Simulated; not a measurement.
# Au2Na2S2, r2SCAN0: a self-consistent calculation at fixed positions

Program: an electronic-structure code (development build), plane waves with its own PAW datasets. The cell is a known structure type with other elements put in, then strained and with its atoms displaced. It was generated, and needn't be a real material.

## Input

Lengths are in Å, energies in eV and positions fractional. Keys for the starting density, mixing and convergence are left out.

```yaml
crystal:
  lattice:
    - [4.422626, 0.037336, -0.011876]
    - [0.037336, 4.448566, -0.042948]
    - [-0.020033, -0.07245, 7.575305]
  atoms:
    - { symbol: Au, position: [0.794573, 0.314503, 0.503683] }
    - { symbol: Au, position: [0.252575, 0.76238, 0.505786] }
    - { symbol: Na, position: [0.271401, 0.191333, 0.169243] }
    - { symbol: Na, position: [0.780747, 0.701066, 0.897755] }
    - { symbol: S, position: [0.252617, 0.350132, 0.722079] }
    - { symbol: S, position: [0.796363, 0.825499, 0.26605] }
kpoints:
  mp_grid: { grid: [2, 2, 1], shift: [0, 0, 0] }
magnetization:
  spin_polarized: false
scf:
  occupations: { method: fermi_dirac }
hamiltonian:
  pseudopotentials: { kind: paw }
  xc: r2scan0
basis:
  ecutwfc: 500
```

## Result

The hybrid ran on the mesh above. Its free energy and density were then corrected to a 4×4×3 mesh, by adding the change that an r2SCAN run showed between the two meshes.

- Free energy: -31110.9556 eV per cell, -5185.1593 eV per atom (its zero depends on the PAW datasets)
- Valence electrons: 68
- k-points at the start of the run: 4
- Spin: not polarised

Electrons near each atom are the smooth valence density's integral over a sphere (radii in Å: Au 1.40, Na 1.40, S 1.32). The spheres may overlap, only waves up to 11 Å⁻¹ are summed, and the values aren't ionic charges.

| Atom | Electrons |
|---|---|
| Au 1 | 17.71 |
| Au 2 | 17.74 |
| Na 3 | 8.18 |
| Na 4 | 8.17 |
| S 5 | 5.24 |
| S 6 | 5.21 |

Long-wave Fourier components of the smooth valence density, as the integral over the cell of the density times exp(-iG·r), in electrons:

| h k l | d, Å | Re | Im |
|---|---|---|---|
| 0 0 1 | 7.574 | -25.8 | -1.32 |
| 0 1 0 | 4.447 | -4.92 | 1.73 |
| 1 0 0 | 4.422 | 5.55 | -0.76 |
| 0 1 -1 | 3.868 | 8.14 | 9.01 |
| 1 0 -1 | 3.827 | 0.03 | 2.39 |
| 1 0 1 | 3.811 | -6.18 | 3.64 |
| 0 1 1 | 3.804 | 0.13 | -6.14 |
| 0 0 2 | 3.787 | 18.7 | -1.43 |
| 1 1 0 | 3.162 | 4.11 | -7.57 |
| 1 -1 0 | 3.110 | -7.35 | -6.61 |
| 1 1 -1 | 2.936 | -27.9 | 4.53 |
| 0 1 -2 | 2.911 | 6.64 | 8.94 |
| 1 1 1 | 2.901 | -28.5 | 8.74 |
| 1 -1 1 | 2.887 | 27.8 | -4.90 |

This state isn't known to be the ground state.
